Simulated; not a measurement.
# Bi4Mg4Ba2, r2SCAN: a self-consistent calculation at fixed positions

Program: an electronic-structure code (development build), plane waves with its own PAW datasets. The cell is a slab in vacuum. It was generated, and needn't be a real material.

## Input

Lengths are in Å, energies in eV and positions fractional. Keys for the starting density, mixing and convergence are left out.

```yaml
crystal:
  lattice:
    - [8.480508, 0.0, 0.0]
    - [0.128611, 8.625459, 0.0]
    - [0.0, 0.0, 12.431922]
  atoms:
    - { symbol: Bi, position: [0.268261, 0.594483, 0.098633] }
    - { symbol: Bi, position: [0.265451, 0.082117, 0.291289] }
    - { symbol: Bi, position: [0.749699, 0.910128, 0.104958] }
    - { symbol: Bi, position: [0.722375, 0.417615, 0.290384] }
    - { symbol: Mg, position: [0.626634, 0.591255, 0.106367] }
    - { symbol: Mg, position: [0.590829, 0.056087, 0.284013] }
    - { symbol: Mg, position: [0.367915, 0.897685, 0.110643] }
    - { symbol: Mg, position: [0.386109, 0.404651, 0.298347] }
    - { symbol: Ba, position: [0.000126, 0.228902, 0.09704] }
    - { symbol: Ba, position: [0.011643, 0.759316, 0.297182] }
kpoints:
  mp_grid: { grid: [2, 2, 1], shift: [0.0, 0.0, 0.0] }
magnetization:
  spin_polarized: false
scf:
  occupations: { method: fermi_dirac }
  lower_state_search: "off"
hamiltonian:
  pseudopotentials: { kind: paw }
  xc: r2scan
basis:
  ecutwfc: 500
```

## Result

- Free energy: -69281.1591 eV per cell, -6928.1159 eV per atom (its zero depends on the PAW datasets)
- Energy extrapolated to zero smearing: -69281.1507 eV per cell
- Valence electrons: 120
- k-points at the start of the run: 4
- Spin: not polarised

Electrons near each atom are the smooth valence density's integral over a sphere (radii in Å: Bi 1.40, Mg 1.40, Ba 1.40). The spheres may overlap, only waves up to 11 Å⁻¹ are summed, and the values aren't ionic charges.

| Atom | Electrons |
|---|---|
| Bi 1 | 12.95 |
| Bi 2 | 13.01 |
| Bi 3 | 12.96 |
| Bi 4 | 12.93 |
| Mg 5 | 8.76 |
| Mg 6 | 8.78 |
| Mg 7 | 8.80 |
| Mg 8 | 8.73 |
| Ba 9 | 7.30 |
| Ba 10 | 7.32 |

Long-wave Fourier components of the smooth valence density, as the integral over the cell of the density times exp(-iG·r), in electrons:

| h k l | d, Å | Re | Im |
|---|---|---|---|
| 0 0 1 | 12.432 | 30.8 | -90.3 |
| 0 1 0 | 8.626 | 2.47 | 3.75 |
| 1 0 0 | 8.480 | -16.6 | -1.89 |
| 0 1 1 | 7.087 | -1.96 | 14.4 |
| 0 1 -1 | 7.087 | 3.11 | 19.7 |
| 1 0 1 | 7.005 | -3.61 | 15.0 |
| 1 0 -1 | 7.005 | -1.00 | -13.7 |
| 0 0 2 | 6.216 | -30.7 | -23.7 |
| 1 1 0 | 6.093 | 2.03 | -1.63 |
| 1 -1 0 | 6.002 | 2.69 | -2.30 |
| 1 1 1 | 5.471 | 1.93 | -3.38 |
| 1 1 -1 | 5.471 | 3.59 | -2.78 |
| 1 -1 1 | 5.405 | -11.0 | 25.1 |
| 1 -1 -1 | 5.405 | 11.8 | 28.5 |

This state isn't known to be the ground state.
